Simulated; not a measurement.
# HfGe6Fe6, PBE: a self-consistent calculation at fixed positions

Program: an electronic-structure code (development build), plane waves with its own PAW datasets. The cell is strained, with displaced atoms. It was generated, and needn't be a real material.

## Input

Lengths are in Å, energies in eV and positions fractional. Keys for the starting density, mixing and convergence are left out.

```yaml
crystal:
  lattice:
    - [5.06132, 0.012809, 0.052047]
    - [-2.519567, 4.378191, 0.025028]
    - [0.083015, 0.094025, 7.923024]
  atoms:
    - { symbol: Hf, position: [0.939885, 0.969771, 0.998363] }
    - { symbol: Ge, position: [0.344067, 0.677029, 0.503414] }
    - { symbol: Ge, position: [0.715714, 0.327751, 0.503307] }
    - { symbol: Ge, position: [0.330986, 0.637954, 0.994332] }
    - { symbol: Ge, position: [0.678415, 0.361772, 0.981854] }
    - { symbol: Ge, position: [0.990659, 0.995128, 0.324332] }
    - { symbol: Ge, position: [0.948799, 0.978343, 0.691305] }
    - { symbol: Fe, position: [0.513275, 0.019496, 0.243111] }
    - { symbol: Fe, position: [0.482542, 0.452403, 0.264604] }
    - { symbol: Fe, position: [0.048887, 0.561159, 0.23214] }
    - { symbol: Fe, position: [0.078487, 0.533849, 0.731044] }
    - { symbol: Fe, position: [0.481147, 0.507405, 0.749642] }
    - { symbol: Fe, position: [0.49266, 0.012772, 0.739386] }
kpoints:
  mp_grid: { grid: [4, 4, 3], shift: [0.5, 0.0, 0.0] }
magnetization:
  spin_polarized: false
scf:
  occupations: { method: fermi_dirac }
  lower_state_search: "off"
hamiltonian:
  pseudopotentials: { kind: paw }
  xc: pbe
basis:
  ecutwfc: 420
```

## Result

- Free energy: -68373.5604 eV per cell, -5259.5046 eV per atom (its zero depends on the PAW datasets)
- Energy extrapolated to zero smearing: -68373.2715 eV per cell
- Valence electrons: 206
- k-points at the start of the run: 24
- Spin: not polarised

Electrons near each atom are the smooth valence density's integral over a sphere (radii in Å: Hf 1.40, Ge 1.40, Fe 1.40). The spheres may overlap, only waves up to 11 Å⁻¹ are summed, and the values aren't ionic charges.

| Atom | Electrons |
|---|---|
| Hf 1 | 24.19 |
| Ge 2 | 13.51 |
| Ge 3 | 13.23 |
| Ge 4 | 13.56 |
| Ge 5 | 13.34 |
| Ge 6 | 13.16 |
| Ge 7 | 13.29 |
| Fe 8 | 16.15 |
| Fe 9 | 16.11 |
| Fe 10 | 16.19 |
| Fe 11 | 16.62 |
| Fe 12 | 16.47 |
| Fe 13 | 16.28 |

Long-wave Fourier components of the smooth valence density, as its integral over the cell times exp(-iG·r), in electrons:

| h k l | d, Å | Re | Im |
|---|---|---|---|
| 0 0 1 | 7.920 | 11.7 | 3.31 |
| 1 0 0 | 4.392 | -6.57 | 0.98 |
| 0 1 0 | 4.384 | -7.05 | 7.93 |
| 1 -1 0 | 4.374 | -6.44 | 9.35 |
| 0 0 2 | 3.960 | -28.1 | -2.35 |
| 1 0 1 | 3.890 | 10.3 | 3.25 |
| 0 1 1 | 3.874 | 4.35 | 1.67 |
| 1 -1 1 | 3.839 | 6.52 | 0.78 |
| 1 -1 -1 | 3.819 | 24.3 | 0.35 |
| 0 1 -1 | 3.798 | 10.9 | 5.47 |
| 1 0 -1 | 3.793 | 9.31 | 6.86 |
| 1 0 2 | 2.985 | 10.5 | 12.7 |
| 0 1 2 | 2.973 | 7.55 | 1.72 |
| 1 -1 2 | 2.945 | 10.1 | 14.9 |

This state isn't known to be the ground state.
